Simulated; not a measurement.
# Si8Ir8Ca6, r2SCAN: a self-consistent calculation at fixed positions

Program: an electronic-structure code (development build), plane waves with its own PAW datasets. The cell is strained, with displaced atoms. It was generated, and needn't be a real material.

## Input

Lengths are in Å, energies in eV and positions fractional. Keys for the starting density, mixing and convergence are left out.

```yaml
crystal:
  lattice:
    - [-0.009776, 7.335829, 7.273525]
    - [3.537466, -3.577658, 3.541617]
    - [3.638042, 3.623058, -3.596794]
  atoms:
    - { symbol: Si, position: [0.318573, 0.321349, 0.312351] }
    - { symbol: Si, position: [0.819127, 0.814554, 0.811523] }
    - { symbol: Si, position: [0.182152, 0.822671, 0.818028] }
    - { symbol: Si, position: [0.6881, 0.311501, 0.309199] }
    - { symbol: Si, position: [2.0e-06, 0.004032, 0.370074] }
    - { symbol: Si, position: [0.503848, 0.498123, 0.875057] }
    - { symbol: Si, position: [0.005435, 0.363219, 0.996568] }
    - { symbol: Si, position: [0.49934, 0.859238, 0.500598] }
    - { symbol: Ir, position: [0.137146, 0.132633, 0.141302] }
    - { symbol: Ir, position: [0.634711, 0.634976, 0.640372] }
    - { symbol: Ir, position: [0.363485, 0.632839, 0.63465] }
    - { symbol: Ir, position: [0.861984, 0.142539, 0.137521] }
    - { symbol: Ir, position: [0.004602, 0.001001, 0.718247] }
    - { symbol: Ir, position: [0.500602, 0.493259, 0.226794] }
    - { symbol: Ir, position: [0.998045, 0.727005, 0.002447] }
    - { symbol: Ir, position: [0.49675, 0.222734, 0.490632] }
    - { symbol: Ca, position: [0.997348, 0.506112, 0.49632] }
    - { symbol: Ca, position: [0.500476, 0.002113, 0.994279] }
    - { symbol: Ca, position: [0.248974, 0.753194, 0.250325] }
    - { symbol: Ca, position: [0.74734, 0.251257, 0.749147] }
    - { symbol: Ca, position: [0.250904, 0.248205, 0.753747] }
    - { symbol: Ca, position: [0.751194, 0.754434, 0.250928] }
kpoints:
  mp_grid: { grid: [2, 3, 3], shift: [0.0, 0.5, 0.5] }
magnetization:
  spin_polarized: false
scf:
  occupations: { method: gaussian, width: 0.0391 }
  lower_state_search: "off"
hamiltonian:
  pseudopotentials: { kind: paw }
  xc: r2scan
basis:
  ecutwfc: 500
```

## Result

- Free energy: -111651.6434 eV per cell, -5075.0747 eV per atom (its zero depends on the PAW datasets)
- Energy extrapolated to zero smearing: -111651.6401 eV per cell
- Valence electrons: 228
- k-points at the start of the run: 10
- Spin: not polarised

Electrons near each atom are the smooth valence density's integral over a sphere (radii in Å: Si 1.40, Ir 1.40, Ca 1.40). The spheres may overlap, only waves up to 11 Å⁻¹ are summed, and the values aren't ionic charges.

| Atom | Electrons |
|---|---|
| Si 1 | 4.30 |
| Si 2 | 4.10 |
| Si 3 | 4.18 |
| Si 4 | 4.21 |
| Si 5 | 4.31 |
| Si 6 | 4.15 |
| Si 7 | 4.26 |
| Si 8 | 4.28 |
| Ir 9 | 16.57 |
| Ir 10 | 16.53 |
| Ir 11 | 16.53 |
| Ir 12 | 16.56 |
| Ir 13 | 16.58 |
| Ir 14 | 16.62 |
| Ir 15 | 16.54 |
| Ir 16 | 16.50 |
| Ca 17 | 8.60 |
| Ca 18 | 8.62 |
| Ca 19 | 8.58 |
| Ca 20 | 8.57 |
| Ca 21 | 8.60 |
| Ca 22 | 8.58 |

Long-wave Fourier components of the smooth valence density, as its integral over the cell times exp(-iG·r), in electrons:

| h k l | d, Å | Re | Im |
|---|---|---|---|
| 1 0 0 | 10.330 | -0.26 | -0.43 |
| 0 0 1 | 5.912 | -0.74 | -1.42 |
| 0 1 0 | 5.802 | 0.34 | -0.98 |
| 2 0 0 | 5.165 | 35.9 | -0.11 |
| 1 0 1 | 5.138 | 34.6 | 0.38 |
| 1 0 -1 | 5.124 | 34.3 | 1.03 |
| 1 -1 0 | 5.073 | 35.6 | -2.17 |
| 0 1 -1 | 5.069 | 35.6 | -0.15 |
| 1 1 0 | 5.045 | 35.5 | 0.06 |
| 1 -1 1 | 4.566 | -1.93 | 0.19 |
| 1 1 -1 | 4.535 | -2.24 | 0.30 |
| 2 0 1 | 3.896 | 0.04 | -1.08 |
| 2 0 -1 | 3.883 | -2.10 | -0.43 |
| 2 -1 0 | 3.871 | -0.91 | -1.78 |

This state isn't known to be the ground state.
